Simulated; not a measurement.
# S4Sb4I4, r2SCAN: a self-consistent calculation at fixed positions

Program: an electronic-structure code (development build), plane waves with its own PAW datasets. The cell is strained, with displaced atoms. It was generated, and needn't be a real material.

## Input

Lengths are in Å, energies in eV and positions fractional. Keys for the starting density, mixing and convergence are left out.

```yaml
crystal:
  lattice:
    - [8.579131, 0.045257, -0.138298]
    - [0.05384, 9.908606, -0.178841]
    - [-0.067764, -0.073661, 4.096629]
  atoms:
    - { symbol: S, position: [0.859526, 0.071496, 0.249859] }
    - { symbol: S, position: [0.131245, 0.968012, 0.702089] }
    - { symbol: S, position: [0.323301, 0.433035, 0.218765] }
    - { symbol: S, position: [0.66089, 0.5519, 0.716456] }
    - { symbol: Sb, position: [0.123169, 0.145311, 0.290448] }
    - { symbol: Sb, position: [0.91812, 0.873414, 0.613356] }
    - { symbol: Sb, position: [0.609386, 0.346424, 0.17788] }
    - { symbol: Sb, position: [0.394499, 0.628522, 0.771901] }
    - { symbol: I, position: [0.539996, 0.811273, 0.279499] }
    - { symbol: I, position: [0.440555, 0.19017, 0.704153] }
    - { symbol: I, position: [0.003764, 0.67868, 0.291777] }
    - { symbol: I, position: [0.97944, 0.328435, 0.773795] }
kpoints:
  mp_grid: { grid: [2, 2, 5], shift: [0.0, 0.0, 0.0] }
magnetization:
  spin_polarized: false
scf:
  occupations: { method: methfessel_paxton, width: 0.2742 }
  lower_state_search: "off"
hamiltonian:
  pseudopotentials: { kind: paw }
  xc: r2scan
basis:
  ecutwfc: 500
```

## Result

- Free energy: -59731.9694 eV per cell, -4977.6641 eV per atom (its zero depends on the PAW datasets)
- Energy extrapolated to zero smearing: -59731.9695 eV per cell
- Valence electrons: 152
- k-points at the start of the run: 12
- Spin: not polarised

Electrons near each atom are the smooth valence density's integral over a sphere (radii in Å: S 1.32, Sb 1.40, I 1.40). The spheres may overlap, only waves up to 11 Å⁻¹ are summed, and the values aren't ionic charges.

| Atom | Electrons |
|---|---|
| S 1 | 5.39 |
| S 2 | 5.73 |
| S 3 | 5.21 |
| S 4 | 5.25 |
| Sb 5 | 13.03 |
| Sb 6 | 13.56 |
| Sb 7 | 12.83 |
| Sb 8 | 12.90 |
| I 9 | 15.10 |
| I 10 | 15.15 |
| I 11 | 15.27 |
| I 12 | 15.11 |

Long-wave Fourier components of the smooth valence density, as the integral over the cell of the density times exp(-iG·r), in electrons:

| h k l | d, Å | Re | Im |
|---|---|---|---|
| 0 1 0 | 9.903 | -1.76 | -3.95 |
| 1 0 0 | 8.575 | 3.62 | -2.75 |
| 1 1 0 | 6.514 | 6.62 | -0.74 |
| 1 -1 0 | 6.452 | 19.6 | -2.35 |
| 0 2 0 | 4.952 | -30.5 | -0.51 |
| 1 2 0 | 4.306 | -19.9 | 1.40 |
| 2 0 0 | 4.288 | 51.4 | 3.20 |
| 1 -2 0 | 4.270 | 29.8 | -2.16 |
| 0 0 1 | 4.093 | -13.2 | -2.44 |
| 2 1 0 | 3.949 | -9.51 | 5.18 |
| 2 -1 0 | 3.921 | 9.77 | -8.09 |
| 0 1 -1 | 3.831 | -23.2 | -6.39 |
| 1 0 -1 | 3.741 | -16.1 | 1.89 |
| 0 1 1 | 3.736 | -3.12 | -14.0 |

This state isn't known to be the ground state.
